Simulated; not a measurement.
# Tl3Re3Mg3, r2SCAN: a self-consistent calculation at fixed positions

Program: an electronic-structure code (development build), plane waves with its own PAW datasets. The cell is a known structure type with other elements put in, at an estimated volume. It was generated, and needn't be a real material.

## Input

Lengths are in Å, energies in eV and positions fractional. Keys for the starting density, mixing and convergence are left out.

```yaml
crystal:
  lattice:
    - [3.53543485, 6.12355215, 0.0]
    - [-3.53543485, 6.12355215, 0.0]
    - [0.0, 0.0, 4.3324976]
  atoms:
    - { symbol: Tl, position: [0.3333, 0.3334, 0.5] }
    - { symbol: Tl, position: [0.6667, 0.6666, 0.5] }
    - { symbol: Re, position: [0.5712, 0.4288, 0.0] }
    - { symbol: Re, position: [0.4288, 0.0, 0.0] }
    - { symbol: Re, position: [0.0, 0.5712, 0.0] }
    - { symbol: Tl, position: [0.0, 0.0, 0.0] }
    - { symbol: Mg, position: [0.2442, 0.7558, 0.5] }
    - { symbol: Mg, position: [0.7558, 0.0, 0.5] }
    - { symbol: Mg, position: [0.0, 0.2442, 0.5] }
kpoints:
  mp_grid: { grid: [3, 3, 4], shift: [0.0, 0.0, 0.0] }
magnetization:
  spin_polarized: false
scf:
  occupations: { method: fermi_dirac }
  lower_state_search: "off"
hamiltonian:
  pseudopotentials: { kind: paw }
  xc: r2scan
basis:
  ecutwfc: 500
```

## Result

- Free energy: -72786.8042 eV per cell, -8087.4227 eV per atom (its zero depends on the PAW datasets)
- Energy extrapolated to zero smearing: -72786.6572 eV per cell
- Valence electrons: 114
- k-points at the start of the run: 12
- Spin: not polarised

Electrons near each atom are the smooth valence density's integral over a sphere (radii in Å: Tl 1.40, Re 1.40, Mg 1.40). The spheres may overlap, only waves up to 11 Å⁻¹ are summed, and the values aren't ionic charges.

| Atom | Electrons |
|---|---|
| Tl 1 | 11.49 |
| Tl 2 | 11.49 |
| Re 3 | 13.16 |
| Re 4 | 13.16 |
| Re 5 | 13.16 |
| Tl 6 | 11.55 |
| Mg 7 | 9.05 |
| Mg 8 | 9.05 |
| Mg 9 | 9.05 |

Long-wave Fourier components of the smooth valence density, as its integral over the cell times exp(-iG·r), in electrons:

| h k l | d, Å | Re | Im |
|---|---|---|---|
| 0 1 0 | 6.124 | -0.74 | 0.00 |
| 1 1 0 | 6.124 | -0.72 | 0.00 |
| 1 0 0 | 6.124 | -0.72 | 0.00 |
| 0 0 1 | 4.332 | -0.57 | 0.00 |
| 0 1 1 | 3.537 | 0.43 | 0.00 |
| 0 1 -1 | 3.537 | 0.43 | 0.00 |
| 1 1 1 | 3.537 | 0.43 | 0.00 |
| 1 1 -1 | 3.537 | 0.43 | 0.00 |
| 1 0 1 | 3.537 | 0.43 | 0.00 |
| 1 0 -1 | 3.537 | 0.43 | 0.00 |
| 1 2 0 | 3.535 | 5.94 | -1.14 |
| 1 -1 0 | 3.535 | 5.94 | -1.14 |
| 2 1 0 | 3.535 | 5.94 | 1.14 |
| 0 2 0 | 3.062 | 11.7 | 0.00 |

This state isn't known to be the ground state.
